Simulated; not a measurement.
# Pb5S6H2, r2SCAN: a self-consistent calculation at fixed positions

Program: an electronic-structure code (development build), plane waves with its own PAW datasets. The cell is a known structure type with other elements put in, then strained and with its atoms displaced. It was generated, and needn't be a real material.

## Input

Lengths are in Å, energies in eV and positions fractional. Keys for the starting density, mixing and convergence are left out.

```yaml
crystal:
  lattice:
    - [3.942556, -0.018442, 0.096882]
    - [-1.987249, 3.341764, -0.031745]
    - [0.478019, 0.095124, 19.610882]
  atoms:
    - { symbol: Pb, position: [0.664873, 0.360806, 0.163623] }
    - { symbol: Pb, position: [0.378023, 0.671833, 0.826512] }
    - { symbol: S, position: [0.675448, 0.320574, 0.920877] }
    - { symbol: S, position: [0.361754, 0.663565, 0.080657] }
    - { symbol: S, position: [0.675159, 0.283919, 0.408264] }
    - { symbol: S, position: [0.29522, 0.662159, 0.589801] }
    - { symbol: Pb, position: [0.014191, 0.001296, 0.00612] }
    - { symbol: S, position: [0.99861, 0.005294, 0.756744] }
    - { symbol: S, position: [0.001298, 0.994735, 0.253636] }
    - { symbol: H, position: [0.6635, 0.344731, 0.468071] }
    - { symbol: H, position: [0.317387, 0.673564, 0.52681] }
    - { symbol: Pb, position: [0.36791, 0.693991, 0.333874] }
    - { symbol: Pb, position: [0.635099, 0.3651, 0.670755] }
kpoints:
  mp_grid: { grid: [5, 5, 1], shift: [0.0, 0.0, 0.5] }
magnetization:
  spin_polarized: false
scf:
  occupations: { method: gaussian, width: 0.0677 }
  lower_state_search: "off"
hamiltonian:
  pseudopotentials: { kind: paw }
  xc: r2scan
basis:
  ecutwfc: 500
```

## Result

- Free energy: -65072.4064 eV per cell, -5005.5697 eV per atom (its zero depends on the PAW datasets)
- Energy extrapolated to zero smearing: -65072.4064 eV per cell
- Valence electrons: 108
- k-points at the start of the run: 13
- Spin: not polarised

Electrons near each atom are the smooth valence density's integral over a sphere (radii in Å: Pb 1.40, S 1.32, H 0.66). The spheres may overlap, only waves up to 11 Å⁻¹ are summed, and the values aren't ionic charges.

| Atom | Electrons |
|---|---|
| Pb 1 | 12.03 |
| Pb 2 | 12.11 |
| S 3 | 5.37 |
| S 4 | 5.52 |
| S 5 | 5.81 |
| S 6 | 5.68 |
| Pb 7 | 12.08 |
| S 8 | 5.58 |
| S 9 | 5.45 |
| H 10 | 0.91 |
| H 11 | 0.86 |
| Pb 12 | 12.13 |
| Pb 13 | 12.05 |

Long-wave Fourier components of the smooth valence density, as its integral over the cell times exp(-iG·r), in electrons:

| h k l | d, Å | Re | Im |
|---|---|---|---|
| 0 0 1 | 19.593 | 12.3 | -0.07 |
| 0 0 2 | 9.796 | -12.7 | -0.61 |
| 0 0 3 | 6.531 | 12.2 | -4.52 |
| 0 0 4 | 4.898 | -8.59 | -3.38 |
| 0 0 5 | 3.918 | 9.88 | 0.79 |
| 1 -1 0 | 3.406 | -3.48 | -0.61 |
| 1 -1 1 | 3.377 | 9.86 | 1.58 |
| 1 0 0 | 3.376 | -13.0 | 0.90 |
| 1 0 1 | 3.354 | 9.40 | -0.36 |
| 1 -1 -1 | 3.334 | 10.4 | -2.74 |
| 0 1 0 | 3.332 | -8.83 | 1.89 |
| 1 0 -1 | 3.301 | 7.02 | 2.26 |
| 0 1 1 | 3.291 | 7.55 | -2.59 |
| 0 1 -1 | 3.280 | 7.76 | 1.11 |

This state isn't known to be the ground state.
